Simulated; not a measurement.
# Au2As6Cs2, BLYP: a self-consistent calculation at fixed positions

Program: an electronic-structure code (development build), plane waves with its own PAW datasets. The cell is a known structure type with other elements put in, then strained and with its atoms displaced. It was generated, and needn't be a real material.

## Input

Lengths are in Å, energies in eV and positions fractional. Keys for the starting density, mixing and convergence are left out.

```yaml
crystal:
  lattice:
    - [0.046236, 7.108397, -0.072046]
    - [7.081768, 0.046236, 0.022739]
    - [3.547406, 3.629899, -5.22789]
  atoms:
    - { symbol: Au, position: [0.010096, 0.018313, 0.974543] }
    - { symbol: Au, position: [0.512331, 0.497484, 0.995711] }
    - { symbol: As, position: [0.23496, 0.21844, 0.997209] }
    - { symbol: As, position: [0.245811, 0.801504, 0.993042] }
    - { symbol: As, position: [0.804293, 0.780531, 0.972449] }
    - { symbol: As, position: [0.788402, 0.236157, 0.968787] }
    - { symbol: As, position: [0.709664, 0.719294, 0.560028] }
    - { symbol: As, position: [0.255046, 0.246317, 0.49125] }
    - { symbol: Cs, position: [0.762089, 0.257959, 0.505134] }
    - { symbol: Cs, position: [0.221581, 0.748884, 0.51789] }
kpoints:
  mp_grid: { grid: [3, 3, 4], shift: [0.5, 0.0, 0.5] }
magnetization:
  spin_polarized: false
scf:
  occupations: { method: fermi_dirac, width: 0.0295 }
  lower_state_search: "off"
hamiltonian:
  pseudopotentials: { kind: paw }
  xc: blyp
basis:
  ecutwfc: 420
```

## Result

- Free energy: -66923.6299 eV per cell, -6692.3630 eV per atom (its zero depends on the PAW datasets)
- Energy extrapolated to zero smearing: -66923.6175 eV per cell
- Valence electrons: 146
- k-points at the start of the run: 18
- Spin: not polarised

Electrons near each atom are the smooth valence density's integral over a sphere (radii in Å: Au 1.40, As 1.40, Cs 1.40). The spheres may overlap, only waves up to 11 Å⁻¹ are summed, and the values aren't ionic charges.

| Atom | Electrons |
|---|---|
| Au 1 | 18.71 |
| Au 2 | 18.03 |
| As 3 | 14.07 |
| As 4 | 14.06 |
| As 5 | 14.09 |
| As 6 | 14.21 |
| As 7 | 14.02 |
| As 8 | 13.92 |
| Cs 9 | 6.74 |
| Cs 10 | 6.75 |

Long-wave Fourier components of the smooth valence density, as its integral over the cell times exp(-iG·r), in electrons:

| h k l | d, Å | Re | Im |
|---|---|---|---|
| 1 0 1 | 5.925 | 2.03 | 2.46 |
| 0 1 0 | 5.872 | 7.76 | -3.00 |
| 0 1 1 | 5.836 | 6.79 | 0.54 |
| 1 0 0 | 5.814 | 7.05 | -1.18 |
| 0 0 1 | 5.202 | 45.7 | 13.4 |
| 1 1 1 | 5.050 | 46.2 | -0.94 |
| 1 -1 0 | 4.984 | 46.3 | -4.89 |
| 1 1 2 | 3.641 | 13.3 | 1.89 |
| 1 -1 1 | 3.633 | 13.9 | 1.89 |
| 1 1 0 | 3.606 | 14.7 | -10.2 |
| 1 -1 -1 | 3.565 | 14.5 | -8.03 |
| 2 0 1 | 3.553 | 14.1 | 5.55 |
| 0 2 1 | 3.541 | 15.9 | 0.28 |
| 1 0 2 | 3.142 | 6.50 | 2.10 |

This state isn't known to be the ground state.
